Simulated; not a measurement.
# Sc4Pt6Si4, PBE: a self-consistent calculation at fixed positions

Program: an electronic-structure code (development build), plane waves with its own PAW datasets. The cell is strained, with displaced atoms. It was generated, and needn't be a real material.

## Input

Lengths are in Å, energies in eV and positions fractional. Keys for the starting density, mixing and convergence are left out.

```yaml
crystal:
  lattice:
    - [6.365035, 0.084783, -0.042413]
    - [0.115918, 8.821226, -0.090996]
    - [-0.026938, -0.042272, 3.991926]
  atoms:
    - { symbol: Sc, position: [0.383984, 0.177103, 0.984749] }
    - { symbol: Sc, position: [0.656945, 0.861869, 0.024681] }
    - { symbol: Sc, position: [0.839958, 0.328147, 0.939715] }
    - { symbol: Sc, position: [0.053205, 0.695333, 0.928923] }
    - { symbol: Pt, position: [0.184971, 0.406362, 0.479488] }
    - { symbol: Pt, position: [0.813539, 0.594844, 0.491281] }
    - { symbol: Pt, position: [0.715789, 0.104958, 0.466227] }
    - { symbol: Pt, position: [0.340588, 0.8959, 0.415079] }
    - { symbol: Pt, position: [0.966159, 0.990609, 0.987169] }
    - { symbol: Pt, position: [0.519159, 0.475908, 0.957882] }
    - { symbol: Si, position: [0.134944, 0.18728, 0.56184] }
    - { symbol: Si, position: [0.939381, 0.856414, 0.548137] }
    - { symbol: Si, position: [0.624031, 0.35899, 0.512396] }
    - { symbol: Si, position: [0.433346, 0.671776, 0.53888] }
kpoints:
  mp_grid: { grid: [3, 2, 5], shift: [0.5, 0.5, 0.5] }
magnetization:
  spin_polarized: false
scf:
  occupations: { method: fermi_dirac }
  lower_state_search: "off"
hamiltonian:
  pseudopotentials: { kind: paw }
  xc: pbe
basis:
  ecutwfc: 420
```

## Result

- Free energy: -86230.4561 eV per cell, -6159.3183 eV per atom (its zero depends on the PAW datasets)
- Energy extrapolated to zero smearing: -86230.3891 eV per cell
- Valence electrons: 168
- k-points at the start of the run: 15
- Spin: not polarised

Electrons near each atom are the smooth valence density's integral over a sphere (radii in Å: Sc 1.40, Pt 1.40, Si 1.40). The spheres may overlap, only waves up to 11 Å⁻¹ are summed, and the values aren't ionic charges.

| Atom | Electrons |
|---|---|
| Sc 1 | 9.76 |
| Sc 2 | 10.07 |
| Sc 3 | 10.12 |
| Sc 4 | 10.02 |
| Pt 5 | 17.26 |
| Pt 6 | 17.27 |
| Pt 7 | 17.25 |
| Pt 8 | 17.22 |
| Pt 9 | 17.55 |
| Pt 10 | 17.44 |
| Si 11 | 4.41 |
| Si 12 | 4.54 |
| Si 13 | 4.60 |
| Si 14 | 3.99 |

Long-wave Fourier components of the smooth valence density, as its integral over the cell times exp(-iG·r), in electrons:

| h k l | d, Å | Re | Im |
|---|---|---|---|
| 0 1 0 | 8.818 | 1.38 | -2.41 |
| 1 0 0 | 6.363 | 1.95 | 13.7 |
| 1 1 0 | 5.225 | 3.52 | 7.44 |
| 1 -1 0 | 5.097 | 4.31 | -3.90 |
| 0 2 0 | 4.409 | 23.9 | 10.1 |
| 0 0 1 | 3.991 | -2.79 | 0.36 |
| 1 2 0 | 3.669 | 21.2 | -0.50 |
| 0 1 -1 | 3.664 | 2.61 | 9.09 |
| 0 1 1 | 3.608 | 8.72 | -11.0 |
| 1 -2 0 | 3.580 | -25.0 | 11.6 |
| 1 0 -1 | 3.401 | 3.08 | 0.06 |
| 1 0 1 | 3.361 | -4.12 | 11.2 |
| 1 1 -1 | 3.207 | 28.2 | 1.59 |
| 2 0 0 | 3.182 | -7.37 | 9.09 |

This state isn't known to be the ground state.
